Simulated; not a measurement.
# I4GaRh, r2SCAN: a self-consistent calculation at fixed positions

Program: an electronic-structure code (development build), plane waves with its own PAW datasets. The cell is a known structure type with other elements put in, then strained and with its atoms displaced. It was generated, and needn't be a real material.

## Input

Lengths are in Å, energies in eV and positions fractional. Keys for the starting density, mixing and convergence are left out.

```yaml
crystal:
  lattice:
    - [0.004242, 6.113795, 0.005976]
    - [6.094934, 0.004242, 0.01318]
    - [3.037213, 3.053408, -5.724441]
  atoms:
    - { symbol: I, position: [0.665963, 0.59977, 0.26803] }
    - { symbol: I, position: [0.376915, 0.879067, 0.749847] }
    - { symbol: I, position: [0.12367, 0.098624, 0.289716] }
    - { symbol: I, position: [0.880465, 0.328542, 0.757728] }
    - { symbol: Ga, position: [0.74402, 0.240769, 0.554441] }
    - { symbol: Rh, position: [0.533669, 0.549555, 0.988366] }
kpoints:
  mp_grid: { grid: [4, 4, 3], shift: [0.0, 0.5, 0.5] }
magnetization:
  spin_polarized: false
scf:
  occupations: { method: fermi_dirac }
  lower_state_search: "off"
hamiltonian:
  pseudopotentials: { kind: paw }
  xc: r2scan
basis:
  ecutwfc: 500
```

## Result

- Free energy: -40317.1191 eV per cell, -6719.5198 eV per atom (its zero depends on the PAW datasets)
- Energy extrapolated to zero smearing: -40316.9701 eV per cell
- Valence electrons: 98
- k-points at the start of the run: 24
- Spin: not polarised

Electrons near each atom are the smooth valence density's integral over a sphere (radii in Å: I 1.40, Ga 1.40, Rh 1.40). The spheres may overlap, only waves up to 11 Å⁻¹ are summed, and the values aren't ionic charges.

| Atom | Electrons |
|---|---|
| I 1 | 15.17 |
| I 2 | 15.17 |
| I 3 | 15.07 |
| I 4 | 15.28 |
| Ga 5 | 12.45 |
| Rh 6 | 16.09 |

Long-wave Fourier components of the smooth valence density, as its integral over the cell times exp(-iG·r), in electrons:

| h k l | d, Å | Re | Im |
|---|---|---|---|
| 0 0 1 | 5.734 | -0.52 | 5.31 |
| 1 0 0 | 5.399 | -11.5 | 16.3 |
| 0 1 0 | 5.392 | -9.53 | -9.38 |
| 1 0 1 | 5.391 | -16.2 | -9.69 |
| 0 1 1 | 5.372 | -9.92 | 18.4 |
| 1 1 1 | 4.319 | 1.93 | 2.62 |
| 1 -1 0 | 4.313 | 2.33 | -1.72 |
| 1 1 0 | 3.457 | 23.3 | -49.5 |
| 1 -1 1 | 3.450 | 6.66 | -43.2 |
| 1 -1 -1 | 3.444 | 26.3 | 47.3 |
| 1 1 2 | 3.443 | 24.8 | 33.9 |
| 0 1 -1 | 3.245 | -17.8 | 10.3 |
| 1 0 -1 | 3.244 | -10.4 | -2.34 |
| 1 0 2 | 3.238 | -6.47 | 8.99 |

This state isn't known to be the ground state.
